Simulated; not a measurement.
# Au2InNd, r2SCAN with spin-orbit coupling: a self-consistent calculation at fixed positions

Program: an electronic-structure code (development build), plane waves with its own PAW datasets. The cell matches entry 1510425 of the Crystallography Open Database, at 1.027 times its volume per atom.

## Input

Lengths are in Å, energies in eV and positions fractional. Keys for the starting density, mixing and convergence are left out.

```yaml
crystal:
  lattice:
    - [0.0, 3.546256, 3.546256]
    - [3.546256, 0.0, 3.546256]
    - [3.546256, 3.546256, 0.0]
  atoms:
    - { symbol: Au, position: [0.25, 0.25, 0.25] }
    - { symbol: Au, position: [0.75, 0.75, 0.75] }
    - { symbol: In, position: [0.0, 0.0, 0.0] }
    - { symbol: Nd, position: [0.5, 0.5, 0.5], spin: 3, spin_axis: [-0.63159, 0.76301, -0.13752] }
kpoints:
  mp_grid: { grid: [5, 5, 5], shift: [0.0, 0.0, 0.0] }
magnetization:
  noncollinear: true
  spin_orbit: true
scf:
  occupations: { method: fermi_dirac }
hamiltonian:
  pseudopotentials: { kind: paw_fr }
  xc: r2scan
basis:
  ecutwfc: 500
```

## Result

- Free energy: -39211.5675 eV per cell, -9802.8919 eV per atom (its zero depends on the PAW datasets)
- Energy extrapolated to zero smearing: -39211.5141 eV per cell
- Valence electrons: 65
- k-points at the start of the run: 63
- Spin: spinor wavefunctions
- Total spin moment of the cell: about (-2.2, 2.6, -0.5) μB

Electrons near each atom are the smooth valence density's integral over a sphere (radii in Å: Au 1.40, In 1.40, Nd 1.40). The spheres may overlap, only waves up to 11 Å⁻¹ are summed, and the values aren't ionic charges. The spin moments are the program's own, under a smooth weight round each atom that overlaps its neighbours', so an atom can show some of a neighbour's spin and they needn't add up to the total.

| Atom | Electrons | Spin moment (x, y, z), μB |
|---|---|---|
| Au 1 | 17.89 | -0.01, 0.01, 0.00 |
| Au 2 | 17.89 | -0.01, 0.01, 0.00 |
| In 3 | 11.41 | -0.01, 0.01, 0.00 |
| Nd 4 | 11.54 | -1.91, 2.30, -0.41 |

Long-wave Fourier components of the smooth valence density, as its integral over the cell times exp(-iG·r), in electrons:

| h k l | d, Å | Re | Im |
|---|---|---|---|
| 0 1 0 | 4.095 | 0.50 | 0.00 |
| 1 0 0 | 4.095 | 0.50 | 0.00 |
| 0 0 1 | 4.095 | 0.50 | 0.00 |
| 1 1 1 | 4.095 | 0.50 | 0.00 |
| 0 1 1 | 3.546 | -10.3 | 0.00 |
| 1 0 1 | 3.546 | -10.3 | 0.00 |
| 1 1 0 | 3.546 | -10.3 | 0.00 |
| 0 1 -1 | 2.508 | 30.8 | 0.00 |
| 1 0 -1 | 2.508 | 30.8 | 0.00 |
| 1 -1 0 | 2.508 | 30.8 | 0.00 |
| 1 2 1 | 2.508 | 30.8 | 0.00 |
| 2 1 1 | 2.508 | 30.8 | 0.00 |
| 1 1 2 | 2.508 | 30.8 | 0.00 |
| 0 2 1 | 2.139 | 1.46 | 0.00 |

A later search on this cell and these settings reached a state 3.3 meV per atom lower, so the state above isn't the ground state. An open f shell has many self-consistent states, and a run often ends in a higher one.
